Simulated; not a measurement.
# Tl4Se3, a composed functional: a self-consistent calculation at fixed positions

Program: an electronic-structure code (development build), plane waves with its own PAW datasets. The cell is a crystal's, with a point defect. It was generated, and needn't be a real material.

## Input

Lengths are in Å, energies in eV and positions fractional. Keys for the starting density, mixing and convergence are left out.

```yaml
crystal:
  lattice:
    - [6.632308, 3.809019, 0.103688]
    - [-2.209841, 3.807411, -0.046454]
    - [2.333768, 3.791406, 7.344467]
  atoms:
    - { symbol: Tl, position: [0.180174, 0.488015, 0.993236] }
    - { symbol: Tl, position: [0.691869, 0.005872, 0.991148] }
    - { symbol: Tl, position: [0.116856, 0.75975, 0.483947] }
    - { symbol: Tl, position: [0.565257, 0.291272, 0.514611] }
    - { symbol: Se, position: [0.98114, 0.346431, 0.378551] }
    - { symbol: Se, position: [0.410917, 0.045467, 0.878725] }
    - { symbol: Se, position: [0.885165, 0.559003, 0.888976] }
kpoints:
  mp_grid: { grid: [3, 4, 3], shift: [0.0, 0.0, 0.0] }
magnetization:
  spin_polarized: false
scf:
  occupations: { method: fermi_dirac }
  lower_state_search: "off"
hamiltonian:
  pseudopotentials: { kind: paw }
  xc:
    exchange: { pbe: { weight: 1.0, kappa: 1.17, mu: 0.2053 } }
    correlation: lyp
total_charge: -1
basis:
  ecutwfc: 420
```

## Result

- Free energy: -62043.3535 eV per cell, -8863.3362 eV per atom (its zero depends on the PAW datasets)
- Energy extrapolated to zero smearing: -62043.2967 eV per cell
- Valence electrons: 101
- k-points at the start of the run: 19
- Spin: not polarised

Electrons near each atom are the smooth valence density's integral over a sphere (radii in Å: Tl 1.40, Se 1.40). The spheres may overlap, only waves up to 11 Å⁻¹ are summed, and the values aren't ionic charges.

| Atom | Electrons |
|---|---|
| Tl 1 | 11.39 |
| Tl 2 | 11.46 |
| Tl 3 | 11.34 |
| Tl 4 | 11.29 |
| Se 5 | 15.12 |
| Se 6 | 15.17 |
| Se 7 | 15.19 |

Long-wave Fourier components of the smooth valence density, as its integral over the cell times exp(-iG·r), in electrons:

| h k l | d, Å | Re | Im |
|---|---|---|---|
| 0 0 1 | 7.313 | 11.5 | 10.5 |
| 1 0 1 | 6.852 | -9.38 | -9.46 |
| 1 0 0 | 6.702 | 12.0 | 0.88 |
| 0 1 0 | 4.239 | -8.85 | -10.4 |
| 0 1 1 | 4.191 | 0.75 | 13.2 |
| 1 0 2 | 4.162 | -0.61 | 13.3 |
| 1 0 -1 | 4.061 | -6.91 | 14.7 |
| 2 0 1 | 3.823 | -35.5 | 14.1 |
| 1 -1 0 | 3.821 | -35.5 | -10.4 |
| 1 1 1 | 3.808 | -35.2 | -7.09 |
| 0 0 2 | 3.656 | 36.1 | 38.3 |
| 1 -1 1 | 3.432 | 14.4 | 4.24 |
| 2 0 2 | 3.426 | -27.2 | -5.56 |
| 1 1 0 | 3.384 | -23.8 | 7.99 |

This state isn't known to be the ground state.
